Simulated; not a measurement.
# NiO2H2, r2SCAN: a self-consistent calculation at fixed positions

Program: an electronic-structure code (development build), plane waves with its own PAW datasets. The cell is strained, with displaced atoms. It was generated, and needn't be a real material.

## Input

Lengths are in Å, energies in eV and positions fractional. Keys for the starting density, mixing and convergence are left out.

```yaml
crystal:
  lattice:
    - [3.143125, 0.052706, -0.045427]
    - [-1.525918, 2.627582, 0.081702]
    - [-0.066918, 0.100336, 4.743615]
  atoms:
    - { symbol: Ni, position: [0.998903, 0.000717, 0.000112] }
    - { symbol: O, position: [0.336281, 0.671908, 0.216577] }
    - { symbol: O, position: [0.666016, 0.326972, 0.784883] }
    - { symbol: H, position: [0.340994, 0.665626, 0.460141] }
    - { symbol: H, position: [0.665014, 0.335236, 0.55182] }
kpoints:
  mp_grid: { grid: [7, 7, 4], shift: [0.0, 0.5, 0.5] }
magnetization:
  spin_polarized: false
scf:
  occupations: { method: methfessel_paxton, width: 0.0636 }
  lower_state_search: "off"
hamiltonian:
  pseudopotentials: { kind: paw }
  xc: r2scan
basis:
  ecutwfc: 500
```

## Result

- Free energy: -7012.1313 eV per cell, -1402.4263 eV per atom (its zero depends on the PAW datasets)
- Energy extrapolated to zero smearing: -7012.1316 eV per cell
- Valence electrons: 32
- k-points at the start of the run: 98
- Spin: not polarised

Electrons near each atom are the smooth valence density's integral over a sphere (radii in Å: Ni 1.38, O 0.95, H 0.66). The spheres may overlap, only waves up to 11 Å⁻¹ are summed, and the values aren't ionic charges.

| Atom | Electrons |
|---|---|
| Ni 1 | 17.76 |
| O 2 | 5.70 |
| O 3 | 5.74 |
| H 4 | 0.70 |
| H 5 | 0.77 |

Long-wave Fourier components of the smooth valence density, as the integral over the cell of the density times exp(-iG·r), in electrons:

| h k l | d, Å | Re | Im |
|---|---|---|---|
| 0 0 1 | 4.739 | 16.7 | 0.03 |
| 1 0 0 | 2.744 | 8.22 | 0.14 |
| 1 -1 0 | 2.662 | 8.11 | 0.19 |
| 0 1 0 | 2.651 | 8.48 | -0.08 |
| 1 0 -1 | 2.378 | 17.9 | 0.09 |
| 1 0 1 | 2.372 | 5.14 | 0.14 |
| 0 0 2 | 2.369 | 5.74 | 0.00 |
| 1 -1 -1 | 2.369 | 5.11 | 0.20 |
| 0 1 1 | 2.358 | 18.0 | -0.10 |
| 1 -1 1 | 2.275 | 17.2 | 0.01 |
| 0 1 -1 | 2.271 | 5.00 | -0.09 |
| 1 -1 -2 | 1.813 | 10.4 | 0.13 |
| 0 1 2 | 1.807 | 13.2 | -0.03 |
| 1 0 -2 | 1.796 | 13.2 | 0.05 |

This state isn't known to be the ground state. Spin polarisation was switched off, and a magnetic state may lie much lower.
